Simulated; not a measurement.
# LuTl4Li2Mg, a composed functional: a self-consistent calculation at fixed positions

Program: an electronic-structure code (development build), plane waves with its own PAW datasets. The cell is a stack of two films. It was generated, and needn't be a real material.

## Input

Lengths are in Å, energies in eV and positions fractional. Keys for the starting density, mixing and convergence are left out.

```yaml
crystal:
  lattice:
    - [4.721236, 0.028052, 0.018935]
    - [0.028052, 4.717998, 0.040532]
    - [0.035872, 0.076788, 9.072517]
  atoms:
    - { symbol: Lu, position: [0.28156, 0.70902, 0.390023] }
    - { symbol: Tl, position: [0.270446, 0.177004, 0.096865] }
    - { symbol: Tl, position: [0.791406, 0.616999, 0.153134] }
    - { symbol: Tl, position: [0.75229, 0.186785, 0.361242] }
    - { symbol: Li, position: [0.82226, 0.211865, 0.835912] }
    - { symbol: Li, position: [0.445555, 0.720929, 0.856084] }
    - { symbol: Tl, position: [0.915504, 0.756441, 0.653627] }
    - { symbol: Mg, position: [0.430999, 0.258728, 0.655826] }
kpoints:
  mp_grid: { grid: [4, 4, 2], shift: [0.0, 0.0, 0.0] }
magnetization:
  spin_polarized: false
scf:
  occupations: { method: gaussian, width: 0.0399 }
  lower_state_search: "off"
hamiltonian:
  pseudopotentials: { kind: paw }
  xc: { exchange: { slater: 0.79, b88: 0.21 }, correlation: vwn5 }
basis:
  ecutwfc: 420
```

## Result

- Free energy: -61840.5349 eV per cell, -7730.0669 eV per atom (its zero depends on the PAW datasets)
- Energy extrapolated to zero smearing: -61840.5325 eV per cell
- Valence electrons: 93
- k-points at the start of the run: 20
- Spin: not polarised

Electrons near each atom are the smooth valence density's integral over a sphere (radii in Å: Lu 1.40, Tl 1.40, Li 1.40, Mg 1.40). The spheres may overlap, only waves up to 11 Å⁻¹ are summed, and the values aren't ionic charges.

| Atom | Electrons |
|---|---|
| Lu 1 | 22.79 |
| Tl 2 | 11.29 |
| Tl 3 | 11.38 |
| Tl 4 | 11.42 |
| Li 5 | 2.60 |
| Li 6 | 2.53 |
| Tl 7 | 11.38 |
| Mg 8 | 8.88 |

Long-wave Fourier components of the smooth valence density, as its integral over the cell times exp(-iG·r), in electrons:

| h k l | d, Å | Re | Im |
|---|---|---|---|
| 0 0 1 | 9.071 | -18.3 | -18.7 |
| 1 0 0 | 4.721 | -2.96 | -8.07 |
| 0 1 0 | 4.717 | -4.38 | 10.4 |
| 0 0 2 | 4.536 | -5.89 | -0.88 |
| 0 1 1 | 4.215 | 6.59 | -9.36 |
| 1 0 1 | 4.201 | -3.47 | 7.39 |
| 1 0 -1 | 4.174 | 7.66 | 5.84 |
| 0 1 -1 | 4.156 | -4.33 | -17.0 |
| 1 1 0 | 3.357 | 7.98 | 8.90 |
| 1 -1 0 | 3.317 | -7.52 | -9.92 |
| 0 1 2 | 3.298 | -10.0 | 1.57 |
| 1 0 2 | 3.284 | 8.07 | -15.9 |
| 1 0 -2 | 3.258 | -10.8 | -5.40 |
| 0 1 -2 | 3.242 | 13.2 | 0.24 |

This state isn't known to be the ground state.
